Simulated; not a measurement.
# Ca2Ga2Cl10, r2SCAN: a self-consistent calculation at fixed positions

Program: an electronic-structure code (development build), plane waves with its own PAW datasets. The cell is a known structure type with other elements put in, then strained and with its atoms displaced. It was generated, and needn't be a real material.

## Input

Lengths are in Å, energies in eV and positions fractional. Keys for the starting density, mixing and convergence are left out.

```yaml
crystal:
  lattice:
    - [5.487272, 3.913548, -0.176352]
    - [5.360229, -3.73834, 0.02213]
    - [3.990781, 0.271761, -7.867743]
  atoms:
    - { symbol: Ca, position: [0.54186, 0.44496, 0.774245] }
    - { symbol: Ca, position: [0.47559, 0.509426, 0.261821] }
    - { symbol: Ga, position: [0.998717, 0.000974, 0.018413] }
    - { symbol: Ga, position: [0.00222, 0.031654, 0.495581] }
    - { symbol: Cl, position: [0.924915, 0.085928, 0.739344] }
    - { symbol: Cl, position: [0.082532, 0.944194, 0.231133] }
    - { symbol: Cl, position: [0.725508, 0.325219, 0.027222] }
    - { symbol: Cl, position: [0.693918, 0.255835, 0.475773] }
    - { symbol: Cl, position: [0.267564, 0.693122, 0.957089] }
    - { symbol: Cl, position: [0.28707, 0.725619, 0.535849] }
    - { symbol: Cl, position: [0.781233, 0.784255, 0.089489] }
    - { symbol: Cl, position: [0.213104, 0.221766, 0.387421] }
    - { symbol: Cl, position: [0.213072, 0.21831, 0.889251] }
    - { symbol: Cl, position: [0.781, 0.771617, 0.608634] }
kpoints:
  mp_grid: { grid: [3, 3, 3], shift: [0.0, 0.0, 0.0] }
magnetization:
  spin_polarized: false
scf:
  occupations: { method: fermi_dirac }
  lower_state_search: "off"
hamiltonian:
  pseudopotentials: { kind: paw }
  xc: r2scan
basis:
  ecutwfc: 500
```

## Result

- Free energy: -22080.2061 eV per cell, -1577.1576 eV per atom (its zero depends on the PAW datasets)
- Energy extrapolated to zero smearing: -22080.2061 eV per cell
- Valence electrons: 116
- k-points at the start of the run: 14
- Spin: not polarised

Electrons near each atom are the smooth valence density's integral over a sphere (radii in Å: Ca 1.40, Ga 1.40, Cl 1.28). The spheres may overlap, only waves up to 11 Å⁻¹ are summed, and the values aren't ionic charges.

| Atom | Electrons |
|---|---|
| Ca 1 | 8.43 |
| Ca 2 | 8.44 |
| Ga 3 | 12.98 |
| Ga 4 | 13.17 |
| Cl 5 | 6.44 |
| Cl 6 | 6.48 |
| Cl 7 | 6.38 |
| Cl 8 | 6.40 |
| Cl 9 | 6.38 |
| Cl 10 | 6.32 |
| Cl 11 | 6.35 |
| Cl 12 | 6.55 |
| Cl 13 | 6.42 |
| Cl 14 | 6.31 |

Long-wave Fourier components of the smooth valence density, as its integral over the cell times exp(-iG·r), in electrons:

| h k l | d, Å | Re | Im |
|---|---|---|---|
| 0 0 1 | 7.802 | 1.28 | -0.01 |
| 1 0 0 | 5.995 | 17.5 | 0.46 |
| 0 1 0 | 5.965 | 15.9 | -5.20 |
| 1 0 1 | 5.762 | -3.24 | -0.48 |
| 0 1 1 | 5.432 | -0.26 | 0.78 |
| 1 1 1 | 5.345 | -0.11 | -0.08 |
| 1 1 0 | 4.802 | 47.3 | -1.86 |
| 0 1 -1 | 4.257 | -5.06 | 4.13 |
| 1 0 -1 | 4.138 | 5.23 | 1.59 |
| 1 1 2 | 4.099 | 15.3 | -1.60 |
| 1 0 2 | 3.914 | 39.4 | -4.69 |
| 0 0 2 | 3.901 | 19.4 | 0.09 |
| 1 -1 0 | 3.821 | 38.9 | -0.39 |
| 0 1 2 | 3.713 | 37.7 | -4.32 |

This state isn't known to be the ground state.
